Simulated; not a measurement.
# P, r2SCAN: a self-consistent calculation at fixed positions

Program: an electronic-structure code (development build), plane waves with its own PAW datasets. The system is an isolated atom, molecule or cluster in a periodic box.

## Input

Lengths are in Å, energies in eV and positions fractional. Keys for the starting density, mixing and convergence are left out.

```yaml
crystal:
  lattice:
    - [9.653953, 0.0, 0.0]
    - [0.0, 9.653953, 0.0]
    - [0.0, 0.0, 9.653953]
  atoms:
    - { symbol: P, position: [0.5, 0.5, 0.5], spin: 3.0 }
kpoints:
  mp_grid: { grid: [1, 1, 1], shift: [0.0, 0.0, 0.0] }
magnetization:
  spin_polarized: true
scf:
  occupations: { method: fermi_dirac }
hamiltonian:
  pseudopotentials: { kind: paw }
  xc: r2scan
basis:
  ecutwfc: 500
```

## Result

- Free energy: -755.7785 eV per cell, -755.7785 eV per atom (its zero depends on the PAW datasets)
- Energy extrapolated to zero smearing: -755.7785 eV per cell
- Valence electrons: 5
- k-points at the start of the run: 1
- Spin: collinear
- Total spin moment of the cell: about 3.0 μB

Electrons near each atom are the smooth valence density's integral over a sphere (radii in Å: P 1.39). The spheres may overlap, only waves up to 11 Å⁻¹ are summed, and the values aren't ionic charges. The spin moments are the program's own, from other spheres that don't overlap.

| Atom | Electrons | Spin moment, μB |
|---|---|---|
| P 1 | 3.74 | 3.00 |

Long-wave Fourier components of the smooth valence density, as its integral over the cell times exp(-iG·r), in electrons:

| h k l | d, Å | Re | Im |
|---|---|---|---|
| 0 0 1 | 9.654 | -4.48 | 0.00 |
| 0 1 0 | 9.654 | -4.48 | 0.00 |
| 1 0 0 | 9.654 | -4.48 | 0.00 |
| 0 1 1 | 6.826 | 4.03 | 0.00 |
| 0 1 -1 | 6.826 | 4.03 | 0.00 |
| 1 0 1 | 6.826 | 4.03 | 0.00 |
| 1 0 -1 | 6.826 | 4.03 | 0.00 |
| 1 1 0 | 6.826 | 4.03 | 0.00 |
| 1 -1 0 | 6.826 | 4.03 | 0.00 |
| 1 1 1 | 5.574 | -3.62 | 0.00 |
| 1 1 -1 | 5.574 | -3.62 | 0.00 |
| 1 -1 1 | 5.574 | -3.62 | 0.00 |
| 1 -1 -1 | 5.574 | -3.62 | 0.00 |
| 0 0 2 | 4.827 | 3.26 | 0.00 |

This state isn't known to be the ground state.
